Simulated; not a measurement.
# Si4O8, r2SCAN: a self-consistent calculation at fixed positions

Program: an electronic-structure code (development build), plane waves with its own PAW datasets. The cell matches entry 9006292 of the Crystallography Open Database, at 0.985 times its volume per atom.

## Input

Lengths are in Å, energies in eV and positions fractional. Keys for the starting density, mixing and convergence are left out.

```yaml
crystal:
  lattice:
    - [5.52416744, 3.92993427, 0.0]
    - [5.52416744, -3.92993427, 0.0]
    - [1.8764915, 0.0, -4.58324001]
  atoms:
    - { symbol: Si, position: [0.25434, 0.03698, 0.16961] }
    - { symbol: Si, position: [0.96302, 0.74566, 0.33039] }
    - { symbol: Si, position: [0.74566, 0.96302, 0.83039] }
    - { symbol: Si, position: [0.03698, 0.25434, 0.66961] }
    - { symbol: O, position: [0.81716, 0.18284, 0.75] }
    - { symbol: O, position: [0.18284, 0.81716, 0.25] }
    - { symbol: O, position: [0.77721, 0.89157, 0.53466] }
    - { symbol: O, position: [0.10843, 0.22279, 0.96534] }
    - { symbol: O, position: [0.22279, 0.10843, 0.46534] }
    - { symbol: O, position: [0.89157, 0.77721, 0.03466] }
    - { symbol: O, position: [1.0e-05, 0.50001, 0.5] }
    - { symbol: O, position: [0.49999, 0.99999, 0.0] }
kpoints:
  mp_grid: { grid: [3, 3, 4], shift: [0.5, 0.5, 0.0] }
magnetization:
  spin_polarized: false
scf:
  occupations: { method: gaussian, width: 0.2132 }
  lower_state_search: "off"
hamiltonian:
  pseudopotentials: { kind: paw }
  xc: r2scan
basis:
  ecutwfc: 500
```

## Result

- Free energy: -7120.0692 eV per cell, -593.3391 eV per atom (its zero depends on the PAW datasets)
- Energy extrapolated to zero smearing: -7120.0692 eV per cell
- Valence electrons: 64
- k-points at the start of the run: 14
- Spin: not polarised

Electrons near each atom are the smooth valence density's integral over a sphere (radii in Å: Si 1.40, O 0.95). The spheres may overlap, only waves up to 11 Å⁻¹ are summed, and the values aren't ionic charges.

| Atom | Electrons |
|---|---|
| Si 1 | 7.49 |
| Si 2 | 7.49 |
| Si 3 | 7.49 |
| Si 4 | 7.49 |
| O 5 | 6.02 |
| O 6 | 6.02 |
| O 7 | 6.02 |
| O 8 | 6.02 |
| O 9 | 6.02 |
| O 10 | 6.02 |
| O 11 | 6.06 |
| O 12 | 6.06 |

Long-wave Fourier components of the smooth valence density, as its integral over the cell times exp(-iG·r), in electrons:

| h k l | d, Å | Re | Im |
|---|---|---|---|
| 0 1 0 | 6.231 | 20.5 | 0.00 |
| 1 0 0 | 6.231 | 20.5 | 0.00 |
| 1 1 0 | 5.112 | -13.1 | 0.00 |
| 0 1 1 | 4.182 | 18.7 | 0.00 |
| 1 0 1 | 4.182 | -18.7 | 0.00 |
| 1 -1 0 | 3.930 | -0.39 | 0.00 |
| 0 1 -1 | 3.342 | -6.04 | 0.00 |
| 1 0 -1 | 3.342 | 6.04 | 0.00 |
| 1 2 1 | 3.141 | -3.77 | 0.00 |
| 2 1 1 | 3.141 | 3.77 | 0.00 |
| 1 2 0 | 3.127 | -16.4 | 0.00 |
| 2 1 0 | 3.127 | -16.4 | 0.00 |
| 0 2 0 | 3.116 | -3.88 | 0.00 |
| 2 0 0 | 3.116 | -3.88 | 0.00 |

This state isn't known to be the ground state.
